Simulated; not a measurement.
# PtRe, PBE: a self-consistent calculation at fixed positions

Program: an electronic-structure code (development build), plane waves with its own PAW datasets. The system is an isolated atom, molecule or cluster in a periodic box.

## Input

Lengths are in Å, energies in eV and positions fractional. Keys for the starting density, mixing and convergence are left out.

```yaml
crystal:
  lattice:
    - [13.754865, 0.0, 0.0]
    - [0.0, 13.754865, 0.0]
    - [0.0, 0.0, 13.754865]
  atoms:
    - { symbol: Pt, position: [0.5, 0.5, 0.318246123], spin: 2.0 }
    - { symbol: Re, position: [0.5, 0.5, 0.681753877], spin: 5.0 }
kpoints:
  mp_grid: { grid: [1, 1, 1], shift: [0.0, 0.0, 0.0] }
magnetization:
  spin_polarized: true
scf:
  occupations: { method: gaussian, width: 0.1132 }
hamiltonian:
  pseudopotentials: { kind: paw }
  xc: pbe
basis:
  ecutwfc: 420
```

## Result

- Free energy: -23377.8904 eV per cell, -11688.9452 eV per atom (its zero depends on the PAW datasets)
- Energy extrapolated to zero smearing: -23377.8584 eV per cell
- Valence electrons: 33
- k-points at the start of the run: 1
- Spin: collinear
- Total spin moment of the cell: about 7.0 μB

Electrons near each atom are the smooth valence density's integral over a sphere (radii in Å: Pt 1.40, Re 1.40). The spheres may overlap, only waves up to 11 Å⁻¹ are summed, and the values aren't ionic charges. The spin moments are the program's own, from other spheres that don't overlap.

| Atom | Electrons | Spin moment, μB |
|---|---|---|
| Pt 1 | 16.47 | 1.75 |
| Re 2 | 12.90 | 5.09 |

Long-wave Fourier components of the smooth valence density, as its integral over the cell times exp(-iG·r), in electrons:

| h k l | d, Å | Re | Im |
|---|---|---|---|
| 0 0 1 | 13.755 | -13.3 | -2.95 |
| 0 1 0 | 13.755 | -32.0 | 0.00 |
| 1 0 0 | 13.755 | -32.0 | 0.00 |
| 0 1 1 | 9.726 | 12.9 | 2.95 |
| 0 1 -1 | 9.726 | 12.9 | -2.95 |
| 1 0 1 | 9.726 | 12.9 | 2.95 |
| 1 0 -1 | 9.726 | 12.9 | -2.95 |
| 1 1 0 | 9.726 | 31.0 | 0.00 |
| 1 -1 0 | 9.726 | 31.0 | 0.00 |
| 1 1 1 | 7.941 | -12.5 | -2.94 |
| 1 1 -1 | 7.941 | -12.5 | 2.94 |
| 1 -1 1 | 7.941 | -12.5 | -2.94 |
| 1 -1 -1 | 7.941 | -12.5 | 2.94 |
| 0 0 2 | 6.877 | -19.1 | 2.46 |

This state isn't known to be the ground state.
